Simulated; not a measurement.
# Hf2Te2Ge2, r2SCAN: a self-consistent calculation at fixed positions

Program: an electronic-structure code (development build), plane waves with its own PAW datasets. The cell is a known structure type with other elements put in, at an estimated volume. It was generated, and needn't be a real material.

## Input

Lengths are in Å, energies in eV and positions fractional. Keys for the starting density, mixing and convergence are left out.

```yaml
crystal:
  lattice:
    - [3.942891, 0.0, 0.0]
    - [0.0, 3.942891, 0.0]
    - [0.0, 0.0, 8.853489]
  atoms:
    - { symbol: Hf, position: [0.0, 0.5, 0.244] }
    - { symbol: Hf, position: [0.5, 0.0, 0.756] }
    - { symbol: Te, position: [0.0, 0.5, 0.623] }
    - { symbol: Te, position: [0.5, 0.0, 0.377] }
    - { symbol: Ge, position: [0.0, 0.0, 0.0] }
    - { symbol: Ge, position: [0.5, 0.5, 0.0] }
kpoints:
  mp_grid: { grid: [5, 5, 2], shift: [0.5, 0.5, 0.5] }
magnetization:
  spin_polarized: false
scf:
  occupations: { method: cold, width: 0.0221 }
  lower_state_search: "off"
hamiltonian:
  pseudopotentials: { kind: paw }
  xc: r2scan
basis:
  ecutwfc: 500
```

## Result

- Free energy: -54065.7299 eV per cell, -9010.9550 eV per atom (its zero depends on the PAW datasets)
- Energy extrapolated to zero smearing: -54065.7299 eV per cell
- Valence electrons: 112
- k-points at the start of the run: 6
- Spin: not polarised

Electrons near each atom are the smooth valence density's integral over a sphere (radii in Å: Hf 1.40, Te 1.40, Ge 1.40). The spheres may overlap, only waves up to 11 Å⁻¹ are summed, and the values aren't ionic charges.

| Atom | Electrons |
|---|---|
| Hf 1 | 23.74 |
| Hf 2 | 23.74 |
| Te 3 | 14.24 |
| Te 4 | 14.24 |
| Ge 5 | 12.95 |
| Ge 6 | 12.95 |

Long-wave Fourier components of the smooth valence density, as its integral over the cell times exp(-iG·r), in electrons:

| h k l | d, Å | Re | Im |
|---|---|---|---|
| 0 0 1 | 8.854 | 7.16 | 0.00 |
| 0 0 2 | 4.427 | -18.3 | 0.00 |
| 0 1 1 | 3.602 | 0.00 | 23.3 |
| 0 1 -1 | 3.602 | 0.00 | -23.3 |
| 1 0 1 | 3.602 | 0.00 | -23.3 |
| 1 0 -1 | 3.602 | 0.00 | 23.3 |
| 0 0 3 | 2.951 | 27.7 | 0.00 |
| 0 1 2 | 2.944 | 0.00 | 21.2 |
| 0 1 -2 | 2.944 | 0.00 | -21.2 |
| 1 0 2 | 2.944 | 0.00 | -21.2 |
| 1 0 -2 | 2.944 | 0.00 | 21.2 |
| 1 1 0 | 2.788 | -31.9 | 0.00 |
| 1 -1 0 | 2.788 | -31.9 | 0.00 |
| 1 1 1 | 2.659 | 28.8 | 0.00 |

This state isn't known to be the ground state.
